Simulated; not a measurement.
# Ag2In2La, r2SCAN: a self-consistent calculation at fixed positions

Program: an electronic-structure code (development build), plane waves with its own PAW datasets. The cell is a known structure type with other elements put in, then strained and with its atoms displaced. It was generated, and needn't be a real material.

## Input

Lengths are in Å, energies in eV and positions fractional. Keys for the starting density, mixing and convergence are left out.

```yaml
crystal:
  lattice:
    - [-0.001391, 4.46728, 0.000422]
    - [4.471534, -0.001391, 0.000866]
    - [2.233999, 2.232422, -5.532877]
  atoms:
    - { symbol: Ag, position: [0.712005, 0.188178, 0.532455] }
    - { symbol: Ag, position: [0.222605, 0.74902, 0.502867] }
    - { symbol: In, position: [0.39922, 0.31009, 0.294455] }
    - { symbol: In, position: [0.592161, 0.626637, 0.7496] }
    - { symbol: La, position: [0.960243, 0.954502, 0.003385] }
kpoints:
  mp_grid: { grid: [4, 4, 3], shift: [0.5, 0.5, 0.5] }
magnetization:
  spin_polarized: false
scf:
  occupations: { method: fermi_dirac, width: 0.0105 }
  lower_state_search: "off"
hamiltonian:
  pseudopotentials: { kind: paw }
  xc: r2scan
basis:
  ecutwfc: 500
```

## Result

- Free energy: -32696.1634 eV per cell, -6539.2327 eV per atom (its zero depends on the PAW datasets)
- Energy extrapolated to zero smearing: -32696.1630 eV per cell
- Valence electrons: 75
- k-points at the start of the run: 24
- Spin: not polarised

Electrons near each atom are the smooth valence density's integral over a sphere (radii in Å: Ag 1.40, In 1.40, La 1.40). The spheres may overlap, only waves up to 11 Å⁻¹ are summed, and the values aren't ionic charges.

| Atom | Electrons |
|---|---|
| Ag 1 | 18.51 |
| Ag 2 | 18.43 |
| In 3 | 11.91 |
| In 4 | 11.85 |
| La 5 | 8.13 |

Long-wave Fourier components of the smooth valence density, as its integral over the cell times exp(-iG·r), in electrons:

| h k l | d, Å | Re | Im |
|---|---|---|---|
| 0 0 1 | 5.534 | -28.2 | 3.94 |
| 0 1 0 | 4.146 | 1.30 | 0.82 |
| 0 1 1 | 4.145 | -11.5 | 0.48 |
| 1 0 0 | 4.143 | -10.8 | 0.89 |
| 1 0 1 | 4.142 | -4.38 | 2.18 |
| 1 -1 0 | 3.161 | -7.24 | -2.88 |
| 1 1 1 | 3.159 | -5.57 | -4.04 |
| 0 1 -1 | 2.846 | 9.24 | 3.33 |
| 0 1 2 | 2.845 | 14.4 | 0.00 |
| 1 0 -1 | 2.845 | 16.0 | 3.51 |
| 1 0 2 | 2.844 | 20.4 | -2.69 |
| 0 0 2 | 2.767 | 13.0 | -1.56 |
| 1 -1 1 | 2.745 | 19.3 | -0.37 |
| 1 -1 -1 | 2.745 | 30.0 | 2.64 |

This state isn't known to be the ground state.
